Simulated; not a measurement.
# ZrK2B2O6, RPBE: a self-consistent calculation at fixed positions

Program: an electronic-structure code (development build), plane waves with its own PAW datasets. The cell is a slab in vacuum. It was generated, and needn't be a real material.

## Input

Lengths are in Å, energies in eV and positions fractional. Keys for the starting density, mixing and convergence are left out.

```yaml
crystal:
  lattice:
    - [6.567394, 0.0, 0.0]
    - [-2.014975, 4.776843, 0.0]
    - [0.0, 0.0, 20.31012763]
  atoms:
    - { symbol: Zr, position: [0.978906, 0.040802, 0.41851042] }
    - { symbol: K, position: [0.574062, 0.332302, 0.45909967] }
    - { symbol: K, position: [0.202821, 0.157996, 0.58148958] }
    - { symbol: B, position: [0.10359, 0.605293, 0.50487201] }
    - { symbol: B, position: [0.634626, 0.869095, 0.54379785] }
    - { symbol: O, position: [0.133844, 0.41932, 0.46545427] }
    - { symbol: O, position: [0.13586, 0.830826, 0.46444647] }
    - { symbol: O, position: [0.042448, 0.586185, 0.57100191] }
    - { symbol: O, position: [0.63209, 0.658744, 0.5759958] }
    - { symbol: O, position: [0.642212, 0.10587, 0.58052253] }
    - { symbol: O, position: [0.712339, 0.938817, 0.47328528] }
kpoints:
  mp_grid: { grid: [3, 4, 1], shift: [0.0, 0.0, 0.0] }
magnetization:
  spin_polarized: false
scf:
  occupations: { method: fermi_dirac }
  lower_state_search: "off"
hamiltonian:
  pseudopotentials: { kind: paw }
  xc: rpbe
efield:
  axis: 3
  dipole_correction: true
basis:
  ecutwfc: 420
```

## Result

- Free energy: -11007.8973 eV per cell, -1000.7179 eV per atom (its zero depends on the PAW datasets)
- Energy extrapolated to zero smearing: -11007.7940 eV per cell
- Valence electrons: 72
- k-points at the start of the run: 7
- Spin: not polarised

Electrons near each atom are the smooth valence density's integral over a sphere (radii in Å: Zr 1.40, K 1.40, B 1.15, O 0.95). The spheres may overlap, only waves up to 11 Å⁻¹ are summed, and the values aren't ionic charges.

| Atom | Electrons |
|---|---|
| Zr 1 | 10.30 |
| K 2 | 7.86 |
| K 3 | 7.83 |
| B 4 | 5.50 |
| B 5 | 5.22 |
| O 6 | 5.91 |
| O 7 | 5.88 |
| O 8 | 5.70 |
| O 9 | 5.80 |
| O 10 | 5.61 |
| O 11 | 5.79 |

Long-wave Fourier components of the smooth valence density, as its integral over the cell times exp(-iG·r), in electrons:

| h k l | d, Å | Re | Im |
|---|---|---|---|
| 0 0 1 | 20.310 | -65.7 | 2.01 |
| 0 0 2 | 10.155 | 48.8 | -3.04 |
| 0 0 3 | 6.770 | -26.7 | 1.99 |
| 1 0 0 | 6.051 | 9.59 | 2.09 |
| 1 0 1 | 5.799 | -8.40 | -6.58 |
| 1 0 -1 | 5.799 | -8.46 | 2.94 |
| 1 0 2 | 5.198 | 5.63 | 9.00 |
| 1 0 -2 | 5.198 | 5.27 | -6.71 |
| 0 0 4 | 5.077 | 5.29 | 1.70 |
| 0 1 0 | 4.777 | 7.85 | -2.80 |
| 1 -1 0 | 4.754 | 5.39 | 2.76 |
| 0 1 1 | 4.650 | -7.55 | -0.71 |
| 0 1 -1 | 4.650 | -5.51 | 4.92 |
| 1 -1 1 | 4.629 | -3.26 | -5.12 |

This state isn't known to be the ground state.
